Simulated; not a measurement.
# Au3Fe3Te6, LDA: a self-consistent calculation at fixed positions

Program: an electronic-structure code (development build), plane waves with its own PAW datasets. The cell is a known structure type with other elements put in, at an estimated volume. It was generated, and needn't be a real material.

## Input

Lengths are in Å, energies in eV and positions fractional. Keys for the starting density, mixing and convergence are left out.

```yaml
crystal:
  lattice:
    - [3.79716383, 6.57687746, 0.0]
    - [-3.79716383, 6.57687746, 0.0]
    - [0.0, 0.0, 5.68575242]
  atoms:
    - { symbol: Au, position: [0.0, 0.0, 0.0] }
    - { symbol: Fe, position: [0.5, 0.5, 0.5] }
    - { symbol: Fe, position: [0.0, 0.5, 0.5] }
    - { symbol: Fe, position: [0.5, 0.0, 0.5] }
    - { symbol: Te, position: [0.1667, 0.6666, 0.75] }
    - { symbol: Te, position: [0.1667, 0.1667, 0.75] }
    - { symbol: Te, position: [0.6666, 0.1667, 0.75] }
    - { symbol: Te, position: [0.8333, 0.3334, 0.25] }
    - { symbol: Te, position: [0.3334, 0.8333, 0.25] }
    - { symbol: Te, position: [0.8333, 0.8333, 0.25] }
    - { symbol: Au, position: [0.3333, 0.3334, 0.25] }
    - { symbol: Au, position: [0.6667, 0.6666, 0.75] }
kpoints:
  mp_grid: { grid: [3, 3, 3], shift: [0.0, 0.0, 0.0] }
magnetization:
  spin_polarized: false
scf:
  occupations: { method: fermi_dirac }
  lower_state_search: "off"
hamiltonian:
  pseudopotentials: { kind: paw }
  xc: lda
basis:
  ecutwfc: 420
```

## Result

- Free energy: -92813.0016 eV per cell, -7734.4168 eV per atom (its zero depends on the PAW datasets)
- Energy extrapolated to zero smearing: -92812.7084 eV per cell
- Valence electrons: 201
- k-points at the start of the run: 10
- Spin: not polarised

Electrons near each atom are the smooth valence density's integral over a sphere (radii in Å: Au 1.40, Fe 1.40, Te 1.40). The spheres may overlap, only waves up to 11 Å⁻¹ are summed, and the values aren't ionic charges.

| Atom | Electrons |
|---|---|
| Au 1 | 18.26 |
| Fe 2 | 15.68 |
| Fe 3 | 15.68 |
| Fe 4 | 15.67 |
| Te 5 | 14.11 |
| Te 6 | 14.11 |
| Te 7 | 14.11 |
| Te 8 | 14.11 |
| Te 9 | 14.11 |
| Te 10 | 14.11 |
| Au 11 | 17.72 |
| Au 12 | 17.72 |

Long-wave Fourier components of the smooth valence density, as its integral over the cell times exp(-iG·r), in electrons:

| h k l | d, Å | Re | Im |
|---|---|---|---|
| 0 1 0 | 6.577 | -0.97 | 0.00 |
| 1 1 0 | 6.577 | -0.95 | 0.00 |
| 1 0 0 | 6.577 | -0.95 | 0.00 |
| 0 0 1 | 5.686 | -26.9 | 0.00 |
| 0 1 1 | 4.301 | 23.2 | 0.00 |
| 0 1 -1 | 4.301 | 33.1 | 0.00 |
| 1 0 1 | 4.301 | 23.1 | 0.00 |
| 1 0 -1 | 4.301 | 33.1 | 0.00 |
| 1 1 1 | 4.301 | 33.1 | 0.00 |
| 1 1 -1 | 4.301 | 23.1 | 0.00 |
| 1 2 0 | 3.797 | 6.43 | 0.00 |
| 1 -1 0 | 3.797 | 6.43 | 0.00 |
| 2 1 0 | 3.797 | 6.43 | 0.00 |
| 0 2 0 | 3.288 | 5.85 | 0.00 |

This state isn't known to be the ground state.
